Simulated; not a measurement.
# Sb2Mg2Cu2, PBE: a self-consistent calculation at fixed positions

Program: an electronic-structure code (development build), plane waves with its own PAW datasets. The cell is strained, with displaced atoms. It was generated, and needn't be a real material.

## Input

Lengths are in Å, energies in eV and positions fractional. Keys for the starting density, mixing and convergence are left out.

```yaml
crystal:
  lattice:
    - [-3.076917, -0.027205, 3.117478]
    - [3.070151, 0.014361, 3.110712]
    - [0.041566, 6.169119, -0.012844]
  atoms:
    - { symbol: Sb, position: [0.996804, 0.003226, 0.998857] }
    - { symbol: Sb, position: [0.510366, 0.506941, 0.506557] }
    - { symbol: Mg, position: [0.002771, 0.9883, 0.496141] }
    - { symbol: Mg, position: [0.496287, 0.490283, 0.010322] }
    - { symbol: Cu, position: [0.995686, 0.513343, 0.242325] }
    - { symbol: Cu, position: [0.506444, 0.006519, 0.751721] }
kpoints:
  mp_grid: { grid: [4, 4, 3], shift: [0.0, 0.5, 0.5] }
magnetization:
  spin_polarized: false
scf:
  occupations: { method: fermi_dirac, width: 0.041 }
  lower_state_search: "off"
hamiltonian:
  pseudopotentials: { kind: paw }
  xc: pbe
basis:
  ecutwfc: 420
```

## Result

- Free energy: -30068.4991 eV per cell, -5011.4165 eV per atom (its zero depends on the PAW datasets)
- Energy extrapolated to zero smearing: -30068.4926 eV per cell
- Valence electrons: 88
- k-points at the start of the run: 24
- Spin: not polarised

Electrons near each atom are the smooth valence density's integral over a sphere (radii in Å: Sb 1.40, Mg 1.40, Cu 1.40). The spheres may overlap, only waves up to 11 Å⁻¹ are summed, and the values aren't ionic charges.

| Atom | Electrons |
|---|---|
| Sb 1 | 13.22 |
| Sb 2 | 13.20 |
| Mg 3 | 8.93 |
| Mg 4 | 8.97 |
| Cu 5 | 18.73 |
| Cu 6 | 18.73 |

Long-wave Fourier components of the smooth valence density, as the integral over the cell of the density times exp(-iG·r), in electrons:

| h k l | d, Å | Re | Im |
|---|---|---|---|
| 0 0 1 | 6.169 | 1.04 | -0.15 |
| 1 0 0 | 4.380 | 0.03 | 1.76 |
| 0 1 0 | 4.370 | 0.04 | 1.08 |
| 1 0 -1 | 3.592 | 5.98 | 30.9 |
| 0 1 1 | 3.577 | 6.49 | 29.6 |
| 0 1 -1 | 3.555 | 2.58 | -32.7 |
| 1 0 1 | 3.550 | 5.38 | -31.7 |
| 1 1 0 | 3.114 | 3.04 | 2.07 |
| 0 0 2 | 3.084 | 2.95 | -2.31 |
| 1 -1 0 | 3.073 | 2.99 | -2.40 |
| 1 1 -1 | 2.784 | -0.54 | 1.34 |
| 1 1 1 | 2.775 | -1.06 | 0.93 |
| 1 -1 -1 | 2.766 | 0.77 | 1.11 |
| 1 -1 1 | 2.736 | -2.37 | 0.47 |

This state isn't known to be the ground state.
